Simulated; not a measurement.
# O12Ge4Cu4, PBE +U: a self-consistent calculation at fixed positions

Program: an electronic-structure code (development build), plane waves with its own PAW datasets. The cell matches entry 1528527 of the Crystallography Open Database, at 1.002 times its volume per atom.

## Input

Lengths are in Å, energies in eV and positions fractional. Keys for the starting density, mixing and convergence are left out.

```yaml
crystal:
  lattice:
    - [4.8027085, 0.0, 0.0]
    - [0.0, 17.00959262, 0.0]
    - [0.0, 0.0, 2.93165332]
  atoms:
    - { symbol: O, position: [0.807, 0.0765, 0.5] }
    - { symbol: O, position: [0.807, 0.5765, 0.5] }
    - { symbol: O, position: [0.193, 0.3265, 0.5] }
    - { symbol: O, position: [0.193, 0.8265, 0.5] }
    - { symbol: O, position: [0.302, 0.0, 0.0] }
    - { symbol: O, position: [0.302, 0.5, 0.0] }
    - { symbol: O, position: [0.698, 0.25, 0.0] }
    - { symbol: O, position: [0.698, 0.75, 0.0] }
    - { symbol: Ge, position: [0.08, 0.0, 0.5] }
    - { symbol: Ge, position: [0.08, 0.5, 0.5] }
    - { symbol: Ge, position: [0.92, 0.25, 0.5] }
    - { symbol: Ge, position: [0.92, 0.75, 0.5] }
    - { symbol: Cu, position: [0.5, 0.125, 0.0], spin: 4.0 }
    - { symbol: Cu, position: [0.5, 0.625, 0.0], spin: 4.0 }
    - { symbol: Cu, position: [0.5, 0.375, 0.0], spin: 4.0 }
    - { symbol: Cu, position: [0.5, 0.875, 0.0], spin: 4.0 }
    - { symbol: O, position: [0.807, 0.4235, 0.5] }
    - { symbol: O, position: [0.807, 0.9235, 0.5] }
    - { symbol: O, position: [0.193, 0.1735, 0.5] }
    - { symbol: O, position: [0.193, 0.6735, 0.5] }
kpoints:
  mp_grid: { grid: [4, 1, 6], shift: [0.5, 0.5, 0.0] }
magnetization:
  spin_polarized: true
scf:
  occupations: { method: fermi_dirac, width: 0.0816 }
  lower_state_search: "off"
hamiltonian:
  pseudopotentials: { kind: paw }
  xc: pbe
  hubbard: { projectors: atomic, sites: [{ species: Cu, l: d, u_eff: 4.45 }] }
total_charge: -1
basis:
  ecutwfc: 420
```

## Result

- Free energy: -50463.7435 eV per cell, -2523.1872 eV per atom (its zero depends on the PAW datasets)
- Valence electrons: 205
- Spin: collinear

Electrons near each atom are the smooth valence density's integral over a sphere (radii in Å: O 0.95, Ge 1.40, Cu 1.40). The spheres may overlap, only waves up to 11 Å⁻¹ are summed, and the values aren't ionic charges. The spin moments are the program's own, from other spheres that don't overlap.

| Atom | Electrons | Spin moment, μB |
|---|---|---|
| O 1 | 5.56 | -0.26 |
| O 2 | 5.56 | -0.26 |
| O 3 | 5.56 | -0.26 |
| O 4 | 5.56 | -0.26 |
| O 5 | 5.74 | 0.01 |
| O 6 | 5.74 | 0.01 |
| O 7 | 5.74 | 0.01 |
| O 8 | 5.74 | 0.01 |
| Ge 9 | 14.22 | 0.01 |
| Ge 10 | 14.22 | 0.01 |
| Ge 11 | 14.22 | 0.01 |
| Ge 12 | 14.22 | 0.01 |
| Cu 13 | 18.28 | -0.14 |
| Cu 14 | 18.28 | -0.14 |
| Cu 15 | 18.28 | -0.14 |
| Cu 16 | 18.28 | -0.14 |
| O 17 | 5.56 | -0.26 |
| O 18 | 5.56 | -0.26 |
| O 19 | 5.56 | -0.26 |
| O 20 | 5.56 | -0.26 |

Long-wave Fourier components of the smooth valence density, as its integral over the cell times exp(-iG·r), in electrons:

| h k l | d, Å | Re | Im |
|---|---|---|---|
| 1 0 0 | 4.803 | -18.6 | 0.00 |
| 0 4 0 | 4.252 | -15.1 | 0.00 |
| 1 2 0 | 4.182 | 0.00 | -18.0 |
| 1 -2 0 | 4.182 | 0.00 | -18.0 |
| 1 4 0 | 3.184 | 83.4 | 0.00 |
| 1 -4 0 | 3.184 | 83.4 | 0.00 |
| 0 0 1 | 2.932 | 3.10 | 0.00 |
| 1 0 1 | 2.502 | -99.3 | 0.00 |
| 1 0 -1 | 2.502 | -99.3 | 0.00 |
| 1 6 0 | 2.441 | 0.00 | -57.9 |
| 1 -6 0 | 2.441 | 0.00 | -57.9 |
| 0 4 1 | 2.414 | -60.6 | 0.00 |
| 0 4 -1 | 2.414 | -60.6 | 0.00 |
| 2 0 0 | 2.401 | 35.8 | 0.00 |

This state isn't known to be the ground state.
